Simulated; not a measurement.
# SrAs4Rh6, r2SCAN with spin-orbit coupling: a self-consistent calculation at fixed positions

Program: an electronic-structure code (development build), plane waves with its own PAW datasets. The cell matches entry 1522256 of the Crystallography Open Database, at 1.044 times its volume per atom.

## Input

Lengths are in Å, energies in eV and positions fractional. Keys for the starting density, mixing and convergence are left out.

```yaml
crystal:
  lattice:
    - [7.318329, 0.0, 0.0]
    - [-3.659164, 6.337861, 0.0]
    - [0.0, 0.0, 3.878288]
  atoms:
    - { symbol: Sr, position: [0.0, 0.0, 0.0] }
    - { symbol: As, position: [0.8095, 0.1905, 0.5] }
    - { symbol: As, position: [0.381, 0.1905, 0.5] }
    - { symbol: As, position: [0.8095, 0.619, 0.5] }
    - { symbol: Rh, position: [0.5347, 0.4653, 0.0] }
    - { symbol: Rh, position: [0.9306, 0.4653, 0.0] }
    - { symbol: Rh, position: [0.5347, 0.0694, 0.0] }
    - { symbol: As, position: [0.3333, 0.6667, 0.0] }
    - { symbol: Rh, position: [0.2022, 0.7978, 0.5] }
    - { symbol: Rh, position: [0.5956, 0.7978, 0.5] }
    - { symbol: Rh, position: [0.2022, 0.4044, 0.5] }
kpoints:
  mp_grid: { grid: [3, 3, 5], shift: [0.0, 0.0, 0.5] }
magnetization:
  noncollinear: true
  spin_orbit: true
scf:
  occupations: { method: gaussian, width: 0.0824 }
hamiltonian:
  pseudopotentials: { kind: paw_fr }
  xc: r2scan
basis:
  ecutwfc: 500
```

## Result

- Free energy: -61454.8400 eV per cell, -5586.8036 eV per atom (its zero depends on the PAW datasets)
- Energy extrapolated to zero smearing: -61454.8323 eV per cell
- Valence electrons: 172
- k-points at the start of the run: 12
- Spin: spinor wavefunctions, with every site's spin moment under 0.01 μB

Electrons near each atom are the smooth valence density's integral over a sphere (radii in Å: Sr 1.40, As 1.40, Rh 1.40). The spheres may overlap, only waves up to 11 Å⁻¹ are summed, and the values aren't ionic charges.

| Atom | Electrons |
|---|---|
| Sr 1 | 8.17 |
| As 2 | 14.33 |
| As 3 | 14.33 |
| As 4 | 14.33 |
| Rh 5 | 16.33 |
| Rh 6 | 16.33 |
| Rh 7 | 16.33 |
| As 8 | 14.53 |
| Rh 9 | 16.42 |
| Rh 10 | 16.42 |
| Rh 11 | 16.42 |

Long-wave Fourier components of the smooth valence density, as its integral over the cell times exp(-iG·r), in electrons:

| h k l | d, Å | Re | Im |
|---|---|---|---|
| 0 1 0 | 6.338 | -18.1 | 3.18 |
| 1 0 0 | 6.338 | -18.1 | -3.18 |
| 1 -1 0 | 6.338 | -18.1 | 3.18 |
| 0 0 1 | 3.878 | -17.2 | 0.00 |
| 1 1 0 | 3.659 | -6.42 | 0.00 |
| 1 -2 0 | 3.659 | -6.42 | 0.01 |
| 2 -1 0 | 3.659 | -6.42 | 0.01 |
| 0 1 1 | 3.308 | -9.62 | -3.69 |
| 0 1 -1 | 3.308 | -9.62 | -3.69 |
| 1 0 1 | 3.308 | -9.62 | 3.69 |
| 1 0 -1 | 3.308 | -9.62 | 3.69 |
| 1 -1 1 | 3.308 | -9.63 | -3.69 |
| 1 -1 -1 | 3.308 | -9.63 | -3.69 |
| 0 2 0 | 3.169 | -1.68 | -9.34 |

This state isn't known to be the ground state.
